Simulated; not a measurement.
# SmBi, RPBE: a self-consistent calculation at fixed positions

Program: an electronic-structure code (development build), plane waves with its own PAW datasets. The cell is a known structure type with other elements put in, at an estimated volume. It was generated, and needn't be a real material.

## Input

Lengths are in Å, energies in eV and positions fractional. Keys for the starting density, mixing and convergence are left out.

```yaml
crystal:
  lattice:
    - [0.0, 3.222597, 3.222597]
    - [3.222597, 0.0, 3.222597]
    - [3.222597, 3.222597, 0.0]
  atoms:
    - { symbol: Sm, position: [0.5, 0.5, 0.5] }
    - { symbol: Bi, position: [0.0, 0.0, 0.0] }
kpoints:
  mp_grid: { grid: [5, 5, 5], shift: [0.0, 0.0, 0.0] }
magnetization:
  spin_polarized: false
scf:
  occupations: { method: fermi_dirac }
  lower_state_search: "off"
hamiltonian:
  pseudopotentials: { kind: paw }
  xc: rpbe
basis:
  ecutwfc: 420
```

## Result

- Free energy: -20664.3507 eV per cell, -10332.1753 eV per atom (its zero depends on the PAW datasets)
- Energy extrapolated to zero smearing: -20663.9308 eV per cell
- Valence electrons: 31
- k-points at the start of the run: 10
- Spin: not polarised

Electrons near each atom are the smooth valence density's integral over a sphere (radii in Å: Sm 1.40, Bi 1.40). The spheres may overlap, only waves up to 11 Å⁻¹ are summed, and the values aren't ionic charges.

| Atom | Electrons |
|---|---|
| Sm 1 | 13.66 |
| Bi 2 | 13.03 |

Long-wave Fourier components of the smooth valence density, as its integral over the cell times exp(-iG·r), in electrons:

| h k l | d, Å | Re | Im |
|---|---|---|---|
| 0 0 1 | 3.721 | -0.61 | 0.00 |
| 0 1 0 | 3.721 | -0.61 | 0.00 |
| 1 0 0 | 3.721 | -0.61 | 0.00 |
| 1 1 1 | 3.721 | -0.61 | 0.00 |
| 0 1 1 | 3.223 | 17.7 | 0.00 |
| 1 0 1 | 3.223 | 17.7 | 0.00 |
| 1 1 0 | 3.223 | 17.7 | 0.00 |
| 0 1 -1 | 2.279 | 11.7 | 0.00 |
| 1 0 -1 | 2.279 | 11.7 | 0.00 |
| 1 1 2 | 2.279 | 11.7 | 0.00 |
| 1 2 1 | 2.279 | 11.7 | 0.00 |
| 1 -1 0 | 2.279 | 11.7 | 0.00 |
| 2 1 1 | 2.279 | 11.7 | 0.00 |
| 1 1 -1 | 1.943 | -0.85 | 0.00 |

This state isn't known to be the ground state.
